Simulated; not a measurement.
# Co4B4, a composed functional: a self-consistent calculation at fixed positions

Program: an electronic-structure code (development build), plane waves with its own PAW datasets. The cell is a known structure type with other elements put in, at an estimated volume. It was generated, and needn't be a real material.

## Input

Lengths are in Å, energies in eV and positions fractional. Keys for the starting density, mixing and convergence are left out.

```yaml
crystal:
  lattice:
    - [5.41546, 0.0, 0.0]
    - [0.0, 2.901872, 0.0]
    - [0.0, 0.0, 3.99574]
  atoms:
    - { symbol: Co, position: [0.17709, 0.25, 0.11988] }
    - { symbol: Co, position: [0.32291, 0.75, 0.61988] }
    - { symbol: Co, position: [0.67709, 0.25, 0.38012] }
    - { symbol: Co, position: [0.82291, 0.75, 0.88012] }
    - { symbol: B, position: [0.0363, 0.25, 0.6141] }
    - { symbol: B, position: [0.4637, 0.75, 0.1141] }
    - { symbol: B, position: [0.5363, 0.25, 0.8859] }
    - { symbol: B, position: [0.9637, 0.75, 0.3859] }
kpoints:
  mp_grid: { grid: [4, 6, 5], shift: [0.5, 0.5, 0.0] }
magnetization:
  spin_polarized: false
scf:
  occupations: { method: fermi_dirac, width: 0.0297 }
  lower_state_search: "off"
hamiltonian:
  pseudopotentials: { kind: paw }
  xc: { exchange: rpw86, correlation: none }
basis:
  ecutwfc: 420
```

## Result

- Free energy: -21085.5888 eV per cell, -2635.6986 eV per atom (its zero depends on the PAW datasets)
- Energy extrapolated to zero smearing: -21085.5823 eV per cell
- Valence electrons: 80
- k-points at the start of the run: 18
- Spin: not polarised

Electrons near each atom are the smooth valence density's integral over a sphere (radii in Å: Co 1.39, B 1.15). The spheres may overlap, only waves up to 11 Å⁻¹ are summed, and the values aren't ionic charges.

| Atom | Electrons |
|---|---|
| Co 1 | 17.50 |
| Co 2 | 17.50 |
| Co 3 | 17.50 |
| Co 4 | 17.50 |
| B 5 | 3.46 |
| B 6 | 3.46 |
| B 7 | 3.46 |
| B 8 | 3.46 |

Long-wave Fourier components of the smooth valence density, as its integral over the cell times exp(-iG·r), in electrons:

| h k l | d, Å | Re | Im |
|---|---|---|---|
| 1 0 1 | 3.215 | 12.3 | 0.00 |
| 1 0 -1 | 3.215 | 12.3 | 0.00 |
| 2 0 0 | 2.708 | -24.8 | 0.00 |
| 0 1 1 | 2.348 | -27.4 | 0.00 |
| 0 1 -1 | 2.348 | 27.4 | 0.00 |
| 2 0 1 | 2.241 | -21.9 | 0.00 |
| 2 0 -1 | 2.241 | 21.9 | 0.00 |
| 1 1 1 | 2.154 | -26.2 | 0.00 |
| 1 1 -1 | 2.154 | -26.2 | 0.00 |
| 1 -1 1 | 2.154 | 26.2 | 0.00 |
| 1 -1 -1 | 2.154 | 26.2 | 0.00 |
| 0 0 2 | 1.998 | 2.76 | 0.00 |
| 2 1 0 | 1.980 | -31.0 | 0.00 |
| 2 -1 0 | 1.980 | 31.0 | 0.00 |

This state isn't known to be the ground state.
